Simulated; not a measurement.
# SSb, PBE: a self-consistent calculation at fixed positions

Program: an electronic-structure code (development build), plane waves with its own PAW datasets. The cell is a known structure type with other elements put in, at an estimated volume. It was generated, and needn't be a real material.

## Input

Lengths are in Å, energies in eV and positions fractional. Keys for the starting density, mixing and convergence are left out.

```yaml
crystal:
  lattice:
    - [0.0, 2.938113, 2.938113]
    - [2.938113, 0.0, 2.938113]
    - [2.938113, 2.938113, 0.0]
  atoms:
    - { symbol: S, position: [0.0, 0.0, 0.0] }
    - { symbol: Sb, position: [0.5, 0.5, 0.5] }
kpoints:
  mp_grid: { grid: [5, 5, 5], shift: [0.0, 0.0, 0.0] }
magnetization:
  spin_polarized: false
scf:
  occupations: { method: fermi_dirac, width: 0.012 }
  lower_state_search: "off"
hamiltonian:
  pseudopotentials: { kind: paw }
  xc: pbe
basis:
  ecutwfc: 420
```

## Result

- Free energy: -7386.2702 eV per cell, -3693.1351 eV per atom (its zero depends on the PAW datasets)
- Energy extrapolated to zero smearing: -7386.2681 eV per cell
- Valence electrons: 21
- k-points at the start of the run: 10
- Spin: not polarised

Electrons near each atom are the smooth valence density's integral over a sphere (radii in Å: S 1.32, Sb 1.40). The spheres may overlap, only waves up to 11 Å⁻¹ are summed, and the values aren't ionic charges.

| Atom | Electrons |
|---|---|
| S 1 | 5.13 |
| Sb 2 | 12.84 |

Long-wave Fourier components of the smooth valence density, as its integral over the cell times exp(-iG·r), in electrons:

| h k l | d, Å | Re | Im |
|---|---|---|---|
| 0 1 0 | 3.393 | -6.54 | 0.00 |
| 1 0 0 | 3.393 | -6.54 | 0.00 |
| 1 1 1 | 3.393 | -6.54 | 0.00 |
| 0 0 1 | 3.393 | -6.54 | 0.00 |
| 0 1 1 | 2.938 | 11.2 | 0.00 |
| 1 0 1 | 2.938 | 11.2 | 0.00 |
| 1 1 0 | 2.938 | 11.2 | 0.00 |
| 1 2 1 | 2.078 | 7.05 | 0.00 |
| 2 1 1 | 2.078 | 7.05 | 0.00 |
| 0 1 -1 | 2.078 | 7.05 | 0.00 |
| 1 0 -1 | 2.078 | 7.05 | 0.00 |
| 1 1 2 | 2.078 | 7.05 | 0.00 |
| 1 -1 0 | 2.078 | 7.05 | 0.00 |
| 0 1 2 | 1.772 | -4.69 | 0.00 |

This state isn't known to be the ground state.
